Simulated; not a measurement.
# Ni2In8La2, PBEsol: a self-consistent calculation at fixed positions

Program: an electronic-structure code (development build), plane waves with its own PAW datasets. The cell is a crystal's, with a point defect. It was generated, and needn't be a real material.

## Input

Lengths are in Å, energies in eV and positions fractional. Keys for the starting density, mixing and convergence are left out.

```yaml
crystal:
  lattice:
    - [4.341182, -0.008143, 0.020216]
    - [2.185939, -8.238307, -0.003333]
    - [-0.032569, -0.011489, -7.067398]
  atoms:
    - { symbol: Ni, position: [0.514775, 0.975104, 0.012733] }
    - { symbol: In, position: [0.424118, 0.953403, 0.490601] }
    - { symbol: In, position: [0.833785, 0.449999, 0.790934] }
    - { symbol: Ni, position: [0.278094, 0.532177, 0.295955] }
    - { symbol: In, position: [0.331948, 0.369392, 0.984678] }
    - { symbol: In, position: [0.803211, 0.652618, 0.412412] }
    - { symbol: In, position: [0.700123, 0.618623, 0.108579] }
    - { symbol: In, position: [0.331756, 0.394579, 0.572984] }
    - { symbol: La, position: [0.040049, 0.78364, 0.731157] }
    - { symbol: La, position: [0.888953, 0.261146, 0.232463] }
    - { symbol: In, position: [0.907739, 0.166455, 0.785494] }
    - { symbol: In, position: [0.110227, 0.828724, 0.251929] }
kpoints:
  mp_grid: { grid: [4, 3, 3], shift: [0.5, 0.0, 0.5] }
magnetization:
  spin_polarized: false
scf:
  occupations: { method: fermi_dirac }
  lower_state_search: "off"
hamiltonian:
  pseudopotentials: { kind: paw }
  xc: pbesol
basis:
  ecutwfc: 420
```

## Result

- Free energy: -68129.9845 eV per cell, -5677.4987 eV per atom (its zero depends on the PAW datasets)
- Energy extrapolated to zero smearing: -68129.8934 eV per cell
- Valence electrons: 162
- k-points at the start of the run: 18
- Spin: not polarised

Electrons near each atom are the smooth valence density's integral over a sphere (radii in Å: Ni 1.38, In 1.40, La 1.40). The spheres may overlap, only waves up to 11 Å⁻¹ are summed, and the values aren't ionic charges.

| Atom | Electrons |
|---|---|
| Ni 1 | 17.17 |
| In 2 | 11.65 |
| In 3 | 12.14 |
| Ni 4 | 18.34 |
| In 5 | 11.91 |
| In 6 | 12.31 |
| In 7 | 12.06 |
| In 8 | 11.84 |
| La 9 | 8.35 |
| La 10 | 8.33 |
| In 11 | 11.70 |
| In 12 | 11.80 |

Long-wave Fourier components of the smooth valence density, as its integral over the cell times exp(-iG·r), in electrons:

| h k l | d, Å | Re | Im |
|---|---|---|---|
| 0 1 0 | 8.234 | -19.9 | 7.71 |
| 0 0 1 | 7.067 | 6.11 | -14.6 |
| 0 1 1 | 5.372 | 31.0 | -0.20 |
| 0 1 -1 | 5.354 | -14.5 | -19.7 |
| 1 1 0 | 4.202 | -12.3 | 4.52 |
| 1 0 0 | 4.194 | -4.82 | -6.83 |
| 0 2 0 | 4.117 | 22.0 | 12.9 |
| 1 1 -1 | 3.624 | -14.2 | -5.70 |
| 1 0 -1 | 3.622 | 4.81 | 4.08 |
| 1 1 1 | 3.599 | 2.52 | -7.41 |
| 1 0 1 | 3.591 | -22.0 | 19.5 |
| 0 2 1 | 3.562 | -6.56 | -2.71 |
| 0 2 -1 | 3.552 | 15.1 | 6.92 |
| 0 0 2 | 3.534 | -3.76 | 6.45 |

This state isn't known to be the ground state.
